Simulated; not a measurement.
# NbCrF6, PBEsol: a self-consistent calculation at fixed positions

Program: an electronic-structure code (development build), plane waves with its own PAW datasets. The cell is strained, with displaced atoms. It was generated, and needn't be a real material.

## Input

Lengths are in Å, energies in eV and positions fractional. Keys for the starting density, mixing and convergence are left out.

```yaml
crystal:
  lattice:
    - [-0.033257, 5.414758, 0.012039]
    - [5.498301, -0.033257, 0.024803]
    - [2.713601, 2.681566, -4.171271]
  atoms:
    - { symbol: Nb, position: [0.979229, 0.994153, 0.009434] }
    - { symbol: Cr, position: [0.529203, 0.522755, 0.987086] }
    - { symbol: F, position: [0.21601, 0.236564, 0.982177] }
    - { symbol: F, position: [0.255687, 0.759349, 0.972789] }
    - { symbol: F, position: [0.744425, 0.780749, 0.986756] }
    - { symbol: F, position: [0.736842, 0.220008, 0.031923] }
    - { symbol: F, position: [0.207558, 0.238385, 0.571601] }
    - { symbol: F, position: [0.813063, 0.767331, 0.415348] }
kpoints:
  mp_grid: { grid: [4, 4, 4], shift: [0.0, 0.5, 0.5] }
magnetization:
  spin_polarized: false
scf:
  occupations: { method: fermi_dirac }
  lower_state_search: "off"
hamiltonian:
  pseudopotentials: { kind: paw }
  xc: pbesol
basis:
  ecutwfc: 420
```

## Result

- Free energy: -12646.9044 eV per cell, -1580.8631 eV per atom (its zero depends on the PAW datasets)
- Energy extrapolated to zero smearing: -12646.7665 eV per cell
- Valence electrons: 69
- k-points at the start of the run: 32
- Spin: not polarised

Electrons near each atom are the smooth valence density's integral over a sphere (radii in Å: Nb 1.40, Cr 1.40, F 0.96). The spheres may overlap, only waves up to 11 Å⁻¹ are summed, and the values aren't ionic charges.

| Atom | Electrons |
|---|---|
| Nb 1 | 13.90 |
| Cr 2 | 13.56 |
| F 3 | 6.86 |
| F 4 | 6.75 |
| F 5 | 6.88 |
| F 6 | 6.82 |
| F 7 | 6.78 |
| F 8 | 6.87 |

Long-wave Fourier components of the smooth valence density, as its integral over the cell times exp(-iG·r), in electrons:

| h k l | d, Å | Re | Im |
|---|---|---|---|
| 0 1 0 | 4.616 | 2.41 | 1.92 |
| 0 1 1 | 4.578 | 3.92 | 0.74 |
| 1 0 0 | 4.557 | 2.43 | 3.01 |
| 1 0 1 | 4.538 | 2.75 | 2.07 |
| 0 0 1 | 4.189 | 33.3 | 1.00 |
| 1 -1 0 | 3.881 | 30.5 | 2.46 |
| 1 1 1 | 3.834 | 31.1 | -3.30 |
| 1 -1 1 | 2.852 | 5.09 | 4.12 |
| 1 -1 -1 | 2.843 | 7.44 | 1.69 |
| 1 1 0 | 2.842 | 5.30 | -0.92 |
| 1 1 2 | 2.815 | 6.75 | -3.26 |
| 0 2 1 | 2.749 | 4.45 | -2.79 |
| 2 0 1 | 2.707 | 4.60 | -5.94 |
| 0 1 -1 | 2.499 | -3.90 | 2.80 |

This state isn't known to be the ground state.
